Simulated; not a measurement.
# Li2Rh2Sn8, PBE: a self-consistent calculation at fixed positions

Program: an electronic-structure code (development build), plane waves with its own PAW datasets. The cell is strained, with displaced atoms. It was generated, and needn't be a real material.

## Input

Lengths are in Å, energies in eV and positions fractional. Keys for the starting density, mixing and convergence are left out.

```yaml
crystal:
  lattice:
    - [0.125409, 6.586183, -0.039061]
    - [6.626087, 0.125409, -0.204321]
    - [3.551989, 3.389489, -6.150382]
  atoms:
    - { symbol: Li, position: [0.982115, 0.029661, 0.032926] }
    - { symbol: Li, position: [0.498749, 0.478672, 0.999191] }
    - { symbol: Rh, position: [0.236057, 0.233333, 0.512012] }
    - { symbol: Rh, position: [0.7727, 0.753182, 0.483007] }
    - { symbol: Sn, position: [0.71697, 0.515202, 0.281957] }
    - { symbol: Sn, position: [0.504274, 0.021326, 0.292082] }
    - { symbol: Sn, position: [0.998829, 0.1923, 0.278405] }
    - { symbol: Sn, position: [0.186048, 0.704606, 0.255976] }
    - { symbol: Sn, position: [0.774273, 0.286236, 0.752148] }
    - { symbol: Sn, position: [0.988614, 0.818388, 0.71863] }
    - { symbol: Sn, position: [0.485173, 0.992908, 0.709923] }
    - { symbol: Sn, position: [0.300674, 0.520581, 0.716339] }
kpoints:
  mp_grid: { grid: [3, 3, 3], shift: [0.5, 0.5, 0.5] }
magnetization:
  spin_polarized: false
scf:
  occupations: { method: fermi_dirac }
  lower_state_search: "off"
hamiltonian:
  pseudopotentials: { kind: paw }
  xc: pbe
basis:
  ecutwfc: 420
```

## Result

- Free energy: -61411.7996 eV per cell, -5117.6500 eV per atom (its zero depends on the PAW datasets)
- Energy extrapolated to zero smearing: -61411.7402 eV per cell
- Valence electrons: 152
- k-points at the start of the run: 14
- Spin: not polarised

Electrons near each atom are the smooth valence density's integral over a sphere (radii in Å: Li 1.40, Rh 1.40, Sn 1.40). The spheres may overlap, only waves up to 11 Å⁻¹ are summed, and the values aren't ionic charges.

| Atom | Electrons |
|---|---|
| Li 1 | 2.81 |
| Li 2 | 2.69 |
| Rh 3 | 16.27 |
| Rh 4 | 16.35 |
| Sn 5 | 12.23 |
| Sn 6 | 12.27 |
| Sn 7 | 12.32 |
| Sn 8 | 12.23 |
| Sn 9 | 12.21 |
| Sn 10 | 12.30 |
| Sn 11 | 12.24 |
| Sn 12 | 12.23 |

Long-wave Fourier components of the smooth valence density, as its integral over the cell times exp(-iG·r), in electrons:

| h k l | d, Å | Re | Im |
|---|---|---|---|
| 0 0 1 | 6.020 | -40.7 | -1.01 |
| 0 1 1 | 5.949 | -3.11 | -0.70 |
| 1 0 1 | 5.800 | 2.36 | -3.72 |
| 1 0 0 | 5.752 | 3.72 | 1.44 |
| 0 1 0 | 5.656 | 4.97 | 0.38 |
| 1 1 1 | 4.755 | 8.90 | 4.97 |
| 1 -1 0 | 4.580 | 3.37 | -4.32 |
| 1 1 2 | 3.826 | -20.3 | -4.36 |
| 1 -1 -1 | 3.708 | -16.2 | 3.13 |
| 1 1 0 | 3.644 | -11.1 | 1.64 |
| 1 -1 1 | 3.586 | -19.7 | 1.66 |
| 0 1 2 | 3.526 | 2.42 | -2.60 |
| 1 0 2 | 3.442 | -10.4 | -1.52 |
| 1 0 -1 | 3.412 | -3.20 | 4.45 |

This state isn't known to be the ground state.
